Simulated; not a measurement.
# Cs2Au2Te2, a composed functional: a self-consistent calculation at fixed positions

Program: an electronic-structure code (development build), plane waves with its own PAW datasets. The cell is a known structure type with other elements put in, at an estimated volume, with no exact symmetry. It was generated, and needn't be a real material.

## Input

Lengths are in Å, energies in eV and positions fractional. Keys for the starting density, mixing and convergence are left out.

```yaml
crystal:
  lattice:
    - [6.17600769, -0.00124299, 0.01990181]
    - [-0.00106528, 5.26011224, 0.00441885]
    - [0.02298083, 0.00594938, 7.08618838]
  atoms:
    - { symbol: Cs, position: [0.252305, 0.488789, 0.740687] }
    - { symbol: Cs, position: [0.739153, 0.505317, 0.304703] }
    - { symbol: Au, position: [0.996227, 0.999427, 0.99833] }
    - { symbol: Au, position: [0.516275, 0.975695, 0.977499] }
    - { symbol: Te, position: [0.267253, 0.014324, 0.311033] }
    - { symbol: Te, position: [0.786353, 0.984424, 0.718523] }
kpoints:
  mp_grid: { grid: [3, 4, 3], shift: [0.0, 0.0, 0.5] }
magnetization:
  spin_polarized: false
scf:
  occupations: { method: fermi_dirac }
  lower_state_search: "off"
hamiltonian:
  pseudopotentials: { kind: paw }
  xc: { exchange: { slater: 0.14, rpw86: 0.86 }, correlation: lyp }
basis:
  ecutwfc: 420
```

## Result

- Free energy: -51648.7674 eV per cell, -8608.1279 eV per atom (its zero depends on the PAW datasets)
- Energy extrapolated to zero smearing: -51648.7671 eV per cell
- Valence electrons: 88
- k-points at the start of the run: 19
- Spin: not polarised

Electrons near each atom are the smooth valence density's integral over a sphere (radii in Å: Cs 1.40, Au 1.40, Te 1.40). The spheres may overlap, only waves up to 11 Å⁻¹ are summed, and the values aren't ionic charges.

| Atom | Electrons |
|---|---|
| Cs 1 | 6.67 |
| Cs 2 | 6.66 |
| Au 3 | 17.97 |
| Au 4 | 17.90 |
| Te 5 | 14.11 |
| Te 6 | 14.39 |

Long-wave Fourier components of the smooth valence density, as the integral over the cell of the density times exp(-iG·r), in electrons:

| h k l | d, Å | Re | Im |
|---|---|---|---|
| 0 0 1 | 7.086 | 23.4 | 3.73 |
| 1 0 0 | 6.176 | 1.17 | 1.76 |
| 0 1 0 | 5.260 | 46.2 | 2.39 |
| 1 0 1 | 4.671 | -13.0 | 5.03 |
| 1 0 -1 | 4.641 | 13.6 | 0.37 |
| 0 1 1 | 4.227 | 22.3 | 4.94 |
| 0 1 -1 | 4.220 | 26.2 | -0.14 |
| 1 -1 0 | 4.005 | 4.80 | 3.28 |
| 1 1 0 | 4.004 | -0.87 | -0.21 |
| 0 0 2 | 3.543 | 1.32 | 9.46 |
| 1 1 1 | 3.494 | -26.7 | 3.82 |
| 1 -1 1 | 3.491 | -27.7 | 8.43 |
| 1 -1 -1 | 3.482 | 27.3 | 4.83 |
| 1 1 -1 | 3.478 | 27.8 | 1.36 |

This state isn't known to be the ground state.
